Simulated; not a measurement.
# Cu2Y2SiB, r2SCAN: a self-consistent calculation at fixed positions

Program: an electronic-structure code (development build), plane waves with its own PAW datasets. The cell is a crystal's, with a point defect. It was generated, and needn't be a real material.

## Input

Lengths are in Å, energies in eV and positions fractional. Keys for the starting density, mixing and convergence are left out.

```yaml
crystal:
  lattice:
    - [4.023157, -0.002957, 0.010569]
    - [-2.014139, 3.501991, 0.006049]
    - [0.018981, 0.023505, 7.268324]
  atoms:
    - { symbol: Cu, position: [0.355809, 0.648506, 0.25029] }
    - { symbol: Cu, position: [0.691294, 0.322341, 0.781903] }
    - { symbol: "Y", position: [0.03233, 0.969794, 0.987336] }
    - { symbol: "Y", position: [0.933642, 0.987938, 0.528965] }
    - { symbol: Si, position: [0.378148, 0.643155, 0.757078] }
    - { symbol: B, position: [0.677343, 0.330675, 0.236505] }
kpoints:
  mp_grid: { grid: [5, 5, 3], shift: [0.0, 0.5, 0.5] }
magnetization:
  spin_polarized: false
scf:
  occupations: { method: fermi_dirac }
  lower_state_search: "off"
hamiltonian:
  pseudopotentials: { kind: paw }
  xc: r2scan
basis:
  ecutwfc: 500
```

## Result

- Free energy: -21778.6922 eV per cell, -3629.7820 eV per atom (its zero depends on the PAW datasets)
- Energy extrapolated to zero smearing: -21778.6502 eV per cell
- Valence electrons: 67
- k-points at the start of the run: 38
- Spin: not polarised

Electrons near each atom are the smooth valence density's integral over a sphere (radii in Å: Cu 1.40, Y 1.40, Si 1.40, B 1.15). The spheres may overlap, only waves up to 11 Å⁻¹ are summed, and the values aren't ionic charges.

| Atom | Electrons |
|---|---|
| Cu 1 | 18.59 |
| Cu 2 | 19.12 |
| Y 3 | 8.95 |
| Y 4 | 8.94 |
| Si 5 | 3.88 |
| B 6 | 2.44 |

Long-wave Fourier components of the smooth valence density, as its integral over the cell times exp(-iG·r), in electrons:

| h k l | d, Å | Re | Im |
|---|---|---|---|
| 0 0 1 | 7.268 | 4.08 | 2.70 |
| 0 0 2 | 3.634 | -21.5 | 4.78 |
| 0 1 0 | 3.501 | -5.77 | -0.06 |
| 1 -1 0 | 3.490 | -4.29 | 3.54 |
| 1 0 0 | 3.486 | -5.52 | 3.95 |
| 0 1 1 | 3.162 | 21.2 | 1.64 |
| 1 0 1 | 3.153 | -24.1 | 4.55 |
| 1 -1 1 | 3.148 | 20.2 | -10.1 |
| 0 1 -1 | 3.146 | -24.0 | -5.95 |
| 1 -1 -1 | 3.145 | -24.5 | -2.31 |
| 1 0 -1 | 3.134 | 22.7 | -5.35 |
| 0 1 2 | 2.529 | 26.6 | -1.36 |
| 1 0 2 | 2.526 | 17.2 | -3.20 |
| 1 -1 2 | 2.519 | 24.3 | -8.24 |

This state isn't known to be the ground state.
